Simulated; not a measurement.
# Y4O2Si4N2, PBE: a self-consistent calculation at fixed positions

Program: an electronic-structure code (development build), plane waves with its own PAW datasets. The cell is a known structure type with other elements put in, then strained and with its atoms displaced. It was generated, and needn't be a real material.

## Input

Lengths are in Å, energies in eV and positions fractional. Keys for the starting density, mixing and convergence are left out.

```yaml
crystal:
  lattice:
    - [6.750249, 0.012445, -0.052633]
    - [0.012445, 6.933805, -0.097442]
    - [-0.031767, -0.058811, 4.176791]
  atoms:
    - { symbol: "Y", position: [0.169844, 0.675365, 0.486392] }
    - { symbol: "Y", position: [0.317013, 0.179049, 0.484963] }
    - { symbol: "Y", position: [0.829323, 0.322216, 0.514729] }
    - { symbol: "Y", position: [0.675688, 0.815015, 0.506764] }
    - { symbol: O, position: [0.001848, 0.999798, 0.02321] }
    - { symbol: O, position: [0.498099, 0.489543, 0.986928] }
    - { symbol: Si, position: [0.626124, 0.117464, 0.986817] }
    - { symbol: Si, position: [0.876397, 0.626548, 0.002536] }
    - { symbol: Si, position: [0.364182, 0.876318, 0.008225] }
    - { symbol: Si, position: [0.124672, 0.372377, 0.996184] }
    - { symbol: "N", position: [0.006958, 0.014557, 0.493363] }
    - { symbol: "N", position: [0.502611, 0.504405, 0.500926] }
kpoints:
  mp_grid: { grid: [3, 3, 4], shift: [0.5, 0.0, 0.5] }
magnetization:
  spin_polarized: false
scf:
  occupations: { method: cold, width: 0.0318 }
  lower_state_search: "off"
hamiltonian:
  pseudopotentials: { kind: paw }
  xc: pbe
basis:
  ecutwfc: 420
```

## Result

- Free energy: -19838.2398 eV per cell, -1653.1866 eV per atom (its zero depends on the PAW datasets)
- Energy extrapolated to zero smearing: -19838.2395 eV per cell
- Valence electrons: 82
- k-points at the start of the run: 18
- Spin: not polarised

Electrons near each atom are the smooth valence density's integral over a sphere (radii in Å: Y 1.40, O 0.95, Si 1.40, N 1.02). The spheres may overlap, only waves up to 11 Å⁻¹ are summed, and the values aren't ionic charges.

| Atom | Electrons |
|---|---|
| Y 1 | 9.00 |
| Y 2 | 9.02 |
| Y 3 | 9.00 |
| Y 4 | 8.99 |
| O 5 | 5.33 |
| O 6 | 5.32 |
| Si 7 | 3.29 |
| Si 8 | 3.38 |
| Si 9 | 3.30 |
| Si 10 | 3.38 |
| N 11 | 4.54 |
| N 12 | 4.52 |

Long-wave Fourier components of the smooth valence density, as its integral over the cell times exp(-iG·r), in electrons:

| h k l | d, Å | Re | Im |
|---|---|---|---|
| 0 1 0 | 6.932 | -0.43 | -0.51 |
| 1 0 0 | 6.750 | 1.14 | -0.57 |
| 1 1 0 | 4.844 | 7.51 | -0.99 |
| 1 -1 0 | 4.828 | 8.78 | -0.03 |
| 0 0 1 | 4.175 | -18.5 | -0.70 |
| 0 1 -1 | 3.622 | -0.02 | 1.29 |
| 1 0 -1 | 3.575 | 1.38 | 1.15 |
| 0 1 1 | 3.533 | 0.90 | -1.44 |
| 1 0 1 | 3.527 | -2.47 | -1.10 |
| 0 2 0 | 3.466 | 1.49 | -0.68 |
| 2 0 0 | 3.375 | 2.58 | -0.82 |
| 1 1 -1 | 3.212 | 3.64 | 1.46 |
| 1 -1 1 | 3.171 | 2.73 | -1.31 |
| 1 -1 -1 | 3.145 | 4.12 | 0.03 |

This state isn't known to be the ground state.
